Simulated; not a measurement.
# I2Na2O2, Hartree-Fock: a self-consistent calculation at fixed positions

Program: an electronic-structure code (development build), plane waves with its own PAW datasets. The cell is a known structure type with other elements put in, at an estimated volume. It was generated, and needn't be a real material.

## Input

Lengths are in Å, energies in eV and positions fractional. Keys for the starting density, mixing and convergence are left out.

```yaml
crystal:
  lattice:
    - [3.864359, 0.0, 0.0]
    - [0.0, 3.864359, 0.0]
    - [0.0, 0.0, 8.867505]
  atoms:
    - { symbol: I, position: [0.25, 0.25, 0.649] }
    - { symbol: I, position: [0.75, 0.75, 0.351] }
    - { symbol: Na, position: [0.25, 0.25, 0.206] }
    - { symbol: Na, position: [0.75, 0.75, 0.794] }
    - { symbol: O, position: [0.75, 0.25, 0.0] }
    - { symbol: O, position: [0.25, 0.75, 0.0] }
kpoints:
  mp_grid: { grid: [3, 3, 1], shift: [0, 0, 0] }
magnetization:
  spin_polarized: false
scf:
  occupations: { method: fermi_dirac }
hamiltonian:
  pseudopotentials: { kind: paw }
  xc: hf
basis:
  ecutwfc: 420
```

## Result

The hybrid ran on the mesh above. Its free energy and density were then corrected to a 5×5×2 mesh, by adding the change that a PBE run showed between the two meshes.

- Free energy: -18959.6721 eV per cell, -3159.9453 eV per atom (its zero depends on the PAW datasets)
- Valence electrons: 64
- k-points at the start of the run: 3
- Spin: not polarised

Electrons near each atom are the smooth valence density's integral over a sphere (radii in Å: I 1.40, Na 1.40, O 0.95). The spheres may overlap, only waves up to 11 Å⁻¹ are summed, and the values aren't ionic charges.

| Atom | Electrons |
|---|---|
| I 1 | 15.07 |
| I 2 | 15.07 |
| Na 3 | 8.28 |
| Na 4 | 8.28 |
| O 5 | 5.12 |
| O 6 | 5.12 |

Long-wave Fourier components of the smooth valence density, as its integral over the cell times exp(-iG·r), in electrons:

| h k l | d, Å | Re | Im |
|---|---|---|---|
| 0 0 1 | 8.867 | -2.57 | 0.00 |
| 0 0 2 | 4.434 | -10.3 | 0.00 |
| 0 1 1 | 3.543 | 4.95 | 0.00 |
| 0 1 -1 | 3.543 | -4.95 | 0.00 |
| 1 0 1 | 3.543 | 4.95 | 0.00 |
| 1 0 -1 | 3.543 | -4.95 | 0.00 |
| 0 0 3 | 2.956 | 17.2 | 0.00 |
| 0 1 2 | 2.913 | -25.7 | 0.00 |
| 0 1 -2 | 2.913 | 25.7 | 0.00 |
| 1 0 2 | 2.913 | -25.7 | 0.00 |
| 1 0 -2 | 2.913 | 25.7 | 0.00 |
| 1 1 0 | 2.732 | -23.3 | 0.00 |
| 1 -1 0 | 2.732 | 23.3 | 0.00 |
| 1 1 1 | 2.611 | 14.7 | 0.00 |

This state isn't known to be the ground state.
